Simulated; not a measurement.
# CoV2Se4, revPBE: a self-consistent calculation at fixed positions

Program: an electronic-structure code (development build), plane waves with its own PAW datasets. The cell is a known structure type with other elements put in, at an estimated volume. It was generated, and needn't be a real material.

## Input

Lengths are in Å, energies in eV and positions fractional. Keys for the starting density, mixing and convergence are left out.

```yaml
crystal:
  lattice:
    - [0.0, 3.393239, 0.0]
    - [6.387127, -1.696619, 0.0]
    - [2.73403, 0.0, -5.412457]
  atoms:
    - { symbol: Co, position: [0.0, 0.0, 0.0] }
    - { symbol: V, position: [0.7408, 0.4816, 0.3049] }
    - { symbol: V, position: [0.2592, 0.5184, 0.6951] }
    - { symbol: Se, position: [0.6375, 0.275, 0.027] }
    - { symbol: Se, position: [0.3625, 0.725, 0.973] }
    - { symbol: Se, position: [0.1108, 0.2216, 0.5512] }
    - { symbol: Se, position: [0.8892, 0.7784, 0.4488] }
kpoints:
  mp_grid: { grid: [6, 3, 4], shift: [0.5, 0.5, 0.5] }
magnetization:
  spin_polarized: false
scf:
  occupations: { method: fermi_dirac }
  lower_state_search: "off"
hamiltonian:
  pseudopotentials: { kind: paw }
  xc: revpbe
basis:
  ecutwfc: 420
```

## Result

- Free energy: -32857.8834 eV per cell, -4693.9833 eV per atom (its zero depends on the PAW datasets)
- Energy extrapolated to zero smearing: -32857.7904 eV per cell
- Valence electrons: 107
- k-points at the start of the run: 36
- Spin: not polarised

Electrons near each atom are the smooth valence density's integral over a sphere (radii in Å: Co 1.39, V 1.40, Se 1.40). The spheres may overlap, only waves up to 11 Å⁻¹ are summed, and the values aren't ionic charges.

| Atom | Electrons |
|---|---|
| Co 1 | 16.77 |
| V 2 | 12.52 |
| V 3 | 12.52 |
| Se 4 | 15.19 |
| Se 5 | 15.19 |
| Se 6 | 15.32 |
| Se 7 | 15.32 |

Long-wave Fourier components of the smooth valence density, as its integral over the cell times exp(-iG·r), in electrons:

| h k l | d, Å | Re | Im |
|---|---|---|---|
| 0 1 0 | 5.701 | -6.31 | 0.00 |
| 0 0 1 | 5.412 | 8.78 | 0.00 |
| 0 1 1 | 5.294 | 15.3 | 0.00 |
| 0 1 -1 | 3.259 | 10.3 | 0.00 |
| 1 0 0 | 3.252 | 14.7 | 0.00 |
| 1 -1 0 | 3.252 | 14.7 | 0.00 |
| 0 2 1 | 3.182 | 13.6 | 0.00 |
| 0 1 2 | 3.031 | 6.48 | 0.00 |
| 1 0 1 | 2.961 | 6.02 | 0.00 |
| 1 -1 -1 | 2.961 | 6.02 | 0.00 |
| 0 2 0 | 2.850 | -11.8 | 0.00 |
| 0 0 2 | 2.706 | 35.4 | 0.00 |
| 0 2 2 | 2.647 | -36.6 | 0.00 |
| 1 0 -1 | 2.642 | -35.9 | 0.00 |

This state isn't known to be the ground state.
